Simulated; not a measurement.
# Cs2S4Ag6, a composed functional: a self-consistent calculation at fixed positions

Program: an electronic-structure code (development build), plane waves with its own PAW datasets. The cell matches entry 1509993 of the Crystallography Open Database, at 1.041 times its volume per atom.

## Input

Lengths are in Å, energies in eV and positions fractional. Keys for the starting density, mixing and convergence are left out.

```yaml
crystal:
  lattice:
    - [0.0, 4.383887, 0.0]
    - [8.197615, -2.191943, 0.0]
    - [3.556543, 0.0, -8.378677]
  atoms:
    - { symbol: Cs, position: [0.1356, 0.2712, 0.9572] }
    - { symbol: Cs, position: [0.8644, 0.7288, 0.0428] }
    - { symbol: S, position: [0.1924, 0.3848, 0.3167] }
    - { symbol: S, position: [0.8076, 0.6152, 0.6833] }
    - { symbol: Ag, position: [0.5954, 0.1908, 0.3527] }
    - { symbol: Ag, position: [0.4046, 0.8092, 0.6473] }
    - { symbol: Ag, position: [0.6886, 0.3772, 0.5752] }
    - { symbol: Ag, position: [0.3114, 0.6228, 0.4248] }
    - { symbol: Ag, position: [0.0564, 0.1128, 0.6028] }
    - { symbol: Ag, position: [0.9436, 0.8872, 0.3972] }
    - { symbol: S, position: [0.5215, 0.043, 0.7658] }
    - { symbol: S, position: [0.4785, 0.957, 0.2342] }
kpoints:
  mp_grid: { grid: [4, 3, 2], shift: [0.5, 0.0, 0.0] }
magnetization:
  spin_polarized: false
scf:
  occupations: { method: gaussian, width: 0.0142 }
  lower_state_search: "off"
hamiltonian:
  pseudopotentials: { kind: paw }
  xc: { exchange: { slater: 0.18, b88: 0.82 }, correlation: pbesol }
basis:
  ecutwfc: 420
```

## Result

- Free energy: -60403.9153 eV per cell, -5033.6596 eV per atom (its zero depends on the PAW datasets)
- Energy extrapolated to zero smearing: -60403.9153 eV per cell
- Valence electrons: 156
- k-points at the start of the run: 12
- Spin: not polarised

Electrons near each atom are the smooth valence density's integral over a sphere (radii in Å: Cs 1.40, S 1.32, Ag 1.40). The spheres may overlap, only waves up to 11 Å⁻¹ are summed, and the values aren't ionic charges.

| Atom | Electrons |
|---|---|
| Cs 1 | 6.69 |
| Cs 2 | 6.69 |
| S 3 | 5.22 |
| S 4 | 5.22 |
| Ag 5 | 18.01 |
| Ag 6 | 18.01 |
| Ag 7 | 18.02 |
| Ag 8 | 18.02 |
| Ag 9 | 18.03 |
| Ag 10 | 18.03 |
| S 11 | 5.27 |
| S 12 | 5.27 |

Long-wave Fourier components of the smooth valence density, as its integral over the cell times exp(-iG·r), in electrons:

| h k l | d, Å | Re | Im |
|---|---|---|---|
| 0 0 1 | 8.379 | -70.8 | 0.00 |
| 0 1 0 | 7.546 | 14.7 | 0.00 |
| 0 1 1 | 7.171 | -5.14 | 0.00 |
| 0 1 -1 | 4.758 | -2.56 | 0.00 |
| 0 1 2 | 4.480 | -13.9 | 0.00 |
| 1 0 0 | 4.210 | -6.66 | 0.00 |
| 1 -1 0 | 4.210 | -6.66 | 0.00 |
| 0 0 2 | 4.189 | 12.8 | 0.00 |
| 0 2 1 | 4.090 | -1.38 | 0.00 |
| 1 -1 -1 | 3.938 | 7.80 | 0.00 |
| 1 0 1 | 3.938 | 7.80 | 0.00 |
| 0 2 0 | 3.773 | -17.3 | 0.00 |
| 1 0 -1 | 3.607 | 4.25 | 0.00 |
| 1 -1 1 | 3.607 | 4.25 | 0.00 |

This state isn't known to be the ground state.
